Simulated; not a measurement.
# CoN2C2S2, r2SCAN +U: a self-consistent calculation at fixed positions

Program: an electronic-structure code (development build), plane waves with its own PAW datasets. The cell is strained, with displaced atoms. It was generated, and needn't be a real material.

## Input

Lengths are in Å, energies in eV and positions fractional. Keys for the starting density, mixing and convergence are left out.

```yaml
crystal:
  lattice:
    - [0.07128, 3.589941, 0.016595]
    - [5.199806, -1.692992, 0.090333]
    - [1.605148, 0.007048, -5.623723]
  atoms:
    - { symbol: Co, position: [0.01044, 0.989374, 0.005966], spin: -2.06 }
    - { symbol: "N", position: [0.854018, 0.727681, 0.814669] }
    - { symbol: "N", position: [0.150805, 0.275381, 0.165734] }
    - { symbol: C, position: [0.75926, 0.518243, 0.758591] }
    - { symbol: C, position: [0.229981, 0.473736, 0.214438] }
    - { symbol: S, position: [0.61197, 0.228538, 0.728333] }
    - { symbol: S, position: [0.37699, 0.749826, 0.274316] }
kpoints:
  mp_grid: { grid: [5, 4, 3], shift: [0.0, 0.5, 0.5] }
magnetization:
  spin_polarized: true
scf:
  occupations: { method: fermi_dirac }
  lower_state_search: "off"
hamiltonian:
  pseudopotentials: { kind: paw }
  xc: r2scan
  hubbard:
    projectors: all-electron-ortho-atomic
    sites: [{ species: Co, l: d, u: 2.89, j: 0.55 }]
basis:
  ecutwfc: 500
```

## Result

- Free energy: -8214.2810 eV per cell, -1173.4687 eV per atom (its zero depends on the PAW datasets)
- Valence electrons: 47
- Spin: collinear
- Total spin moment of the cell: about -3.0 μB

Electrons near each atom are the smooth valence density's integral over a sphere (radii in Å: Co 1.39, N 1.02, C 1.06, S 1.32). The spheres may overlap, only waves up to 11 Å⁻¹ are summed, and the values aren't ionic charges. The spin moments are the program's own, from other spheres that don't overlap.

| Atom | Electrons | Spin moment, μB |
|---|---|---|
| Co 1 | 16.49 | -2.46 |
| N 2 | 5.27 | -0.04 |
| N 3 | 5.46 | -0.03 |
| C 4 | 4.76 | 0.00 |
| C 5 | 5.05 | 0.00 |
| S 6 | 5.86 | -0.03 |
| S 7 | 5.88 | -0.03 |

Eigenvalues of the Hubbard occupation matrices (spin up; spin down):

- Co 1 3d: 0.05 0.14 0.19 0.97 0.98; 0.98 0.99 0.99 0.99 1.00

Long-wave Fourier components of the smooth valence density, as its integral over the cell times exp(-iG·r), in electrons:

| h k l | d, Å | Re | Im |
|---|---|---|---|
| 0 0 1 | 5.653 | 18.8 | -0.22 |
| 0 1 0 | 5.058 | 7.85 | 0.89 |
| 0 1 1 | 4.367 | 12.6 | 0.30 |
| 1 0 0 | 3.425 | 13.4 | -1.11 |
| 0 1 -1 | 3.365 | 12.8 | 0.46 |
| 1 -1 0 | 3.339 | 14.0 | -1.59 |
| 1 0 1 | 3.038 | 2.05 | -2.04 |
| 1 -1 -1 | 2.999 | 2.90 | -0.62 |
| 1 0 -1 | 2.832 | 26.1 | -0.88 |
| 0 0 2 | 2.826 | -0.03 | -2.00 |
| 0 1 2 | 2.791 | 9.68 | 0.00 |
| 1 -1 1 | 2.766 | 25.2 | -1.47 |
| 0 2 1 | 2.567 | 13.0 | 1.41 |
| 0 2 0 | 2.529 | 5.23 | 1.30 |

This state isn't known to be the ground state.
